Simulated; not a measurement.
# B2YOs3, r2SCAN: a self-consistent calculation at fixed positions

Program: an electronic-structure code (development build), plane waves with its own PAW datasets. The cell is a known structure type with other elements put in, then strained and with its atoms displaced. It was generated, and needn't be a real material.

## Input

Lengths are in Å, energies in eV and positions fractional. Keys for the starting density, mixing and convergence are left out.

```yaml
crystal:
  lattice:
    - [2.792058, 4.80067, 0.074877]
    - [2.839823, -4.828278, -0.10915]
    - [0.040859, -0.060786, -3.246986]
  atoms:
    - { symbol: B, position: [0.326246, 0.663437, 0.001938] }
    - { symbol: B, position: [0.670089, 0.335503, 0.989632] }
    - { symbol: "Y", position: [0.000248, 0.004438, 0.013583] }
    - { symbol: Os, position: [0.507484, 0.00484, 0.48382] }
    - { symbol: Os, position: [0.001717, 0.508426, 0.48515] }
    - { symbol: Os, position: [0.502142, 0.49807, 0.513564] }
kpoints:
  mp_grid: { grid: [4, 4, 6], shift: [0.5, 0.0, 0.0] }
magnetization:
  spin_polarized: false
scf:
  occupations: { method: fermi_dirac }
  lower_state_search: "off"
hamiltonian:
  pseudopotentials: { kind: paw }
  xc: r2scan
basis:
  ecutwfc: 500
```

## Result

- Free energy: -38367.2316 eV per cell, -6394.5386 eV per atom (its zero depends on the PAW datasets)
- Energy extrapolated to zero smearing: -38367.1689 eV per cell
- Valence electrons: 65
- k-points at the start of the run: 48
- Spin: not polarised

Electrons near each atom are the smooth valence density's integral over a sphere (radii in Å: B 1.15, Y 1.40, Os 1.40). The spheres may overlap, only waves up to 11 Å⁻¹ are summed, and the values aren't ionic charges.

| Atom | Electrons |
|---|---|
| B 1 | 2.95 |
| B 2 | 3.02 |
| Y 3 | 8.83 |
| Os 4 | 14.95 |
| Os 5 | 15.00 |
| Os 6 | 14.98 |

Long-wave Fourier components of the smooth valence density, as its integral over the cell times exp(-iG·r), in electrons:

| h k l | d, Å | Re | Im |
|---|---|---|---|
| 0 1 0 | 4.880 | -7.06 | -0.10 |
| 1 0 0 | 4.840 | -6.86 | 0.60 |
| 1 -1 0 | 4.812 | -7.03 | -0.46 |
| 0 0 1 | 3.245 | -20.6 | -1.50 |
| 1 1 0 | 2.815 | -1.44 | 1.11 |
| 1 -2 0 | 2.798 | -1.51 | 1.27 |
| 2 -1 0 | 2.776 | -1.50 | -0.27 |
| 0 1 1 | 2.747 | 11.8 | -1.45 |
| 1 -1 -1 | 2.739 | 11.5 | -1.37 |
| 1 0 -1 | 2.699 | 11.6 | 0.64 |
| 1 0 1 | 2.691 | 11.4 | -1.48 |
| 0 1 -1 | 2.659 | 11.1 | 0.97 |
| 1 -1 1 | 2.644 | 11.2 | 2.33 |
| 0 2 0 | 2.440 | 24.1 | -1.22 |

This state isn't known to be the ground state.
